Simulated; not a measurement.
# Si2O10Na2Ta2, r2SCAN: a self-consistent calculation at fixed positions

Program: an electronic-structure code (development build), plane waves with its own PAW datasets. The cell is a known structure type with other elements put in, at an estimated volume. It was generated, and needn't be a real material.

## Input

Lengths are in Å, energies in eV and positions fractional. Keys for the starting density, mixing and convergence are left out.

```yaml
crystal:
  lattice:
    - [3.402182, 4.432195, 0.0]
    - [3.402182, -4.432195, 0.0]
    - [3.091714, 0.0, -6.675784]
  atoms:
    - { symbol: Si, position: [0.3175, 0.6825, 0.75] }
    - { symbol: Si, position: [0.6825, 0.3175, 0.25] }
    - { symbol: O, position: [0.3034, 0.893, 0.8873] }
    - { symbol: O, position: [0.107, 0.6966, 0.6127] }
    - { symbol: O, position: [0.6966, 0.107, 0.1127] }
    - { symbol: O, position: [0.893, 0.3034, 0.3873] }
    - { symbol: Na, position: [0.3301, 0.6699, 0.25] }
    - { symbol: Na, position: [0.6699, 0.3301, 0.75] }
    - { symbol: O, position: [0.0646, 0.9354, 0.25] }
    - { symbol: O, position: [0.9354, 0.0646, 0.75] }
    - { symbol: Ta, position: [0.0, 0.0, 0.0] }
    - { symbol: Ta, position: [0.0, 0.0, 0.5] }
    - { symbol: O, position: [0.6338, 0.7566, 0.5891] }
    - { symbol: O, position: [0.2434, 0.3662, 0.9109] }
    - { symbol: O, position: [0.3662, 0.2434, 0.4109] }
    - { symbol: O, position: [0.7566, 0.6338, 0.0891] }
kpoints:
  mp_grid: { grid: [4, 4, 3], shift: [0.5, 0.5, 0.5] }
magnetization:
  spin_polarized: false
scf:
  occupations: { method: fermi_dirac }
  lower_state_search: "off"
hamiltonian:
  pseudopotentials: { kind: paw }
  xc: r2scan
basis:
  ecutwfc: 500
```

## Result

- Free energy: -29849.8450 eV per cell, -1865.6153 eV per atom (its zero depends on the PAW datasets)
- Energy extrapolated to zero smearing: -29849.8450 eV per cell
- Valence electrons: 112
- k-points at the start of the run: 16
- Spin: not polarised

Electrons near each atom are the smooth valence density's integral over a sphere (radii in Å: Si 1.40, O 0.95, Na 1.40, Ta 1.40). The spheres may overlap, only waves up to 11 Å⁻¹ are summed, and the values aren't ionic charges.

| Atom | Electrons |
|---|---|
| Si 1 | 5.50 |
| Si 2 | 5.50 |
| O 3 | 5.83 |
| O 4 | 5.83 |
| O 5 | 5.83 |
| O 6 | 5.83 |
| Na 7 | 8.31 |
| Na 8 | 8.31 |
| O 9 | 5.88 |
| O 10 | 5.88 |
| Ta 11 | 11.96 |
| Ta 12 | 11.96 |
| O 13 | 5.84 |
| O 14 | 5.84 |
| O 15 | 5.84 |
| O 16 | 5.84 |

Long-wave Fourier components of the smooth valence density, as its integral over the cell times exp(-iG·r), in electrons:

| h k l | d, Å | Re | Im |
|---|---|---|---|
| 0 1 0 | 5.066 | 18.1 | 0.00 |
| 1 0 0 | 5.066 | 18.1 | 0.00 |
| 0 1 1 | 4.938 | 4.03 | 0.00 |
| 1 0 1 | 4.938 | -4.03 | 0.00 |
| 1 -1 0 | 4.432 | 11.8 | 0.00 |
| 1 -1 1 | 3.692 | 2.22 | 0.00 |
| 1 -1 -1 | 3.692 | -2.22 | 0.00 |
| 0 1 -1 | 3.497 | -0.19 | 0.00 |
| 1 0 -1 | 3.497 | 0.19 | 0.00 |
| 0 1 2 | 3.372 | 29.3 | 0.00 |
| 1 0 2 | 3.372 | 29.3 | 0.00 |
| 0 0 2 | 3.338 | -0.34 | 0.00 |
| 1 1 0 | 3.087 | 29.5 | 0.00 |
| 1 1 2 | 2.973 | -10.1 | 0.00 |

This state isn't known to be the ground state.
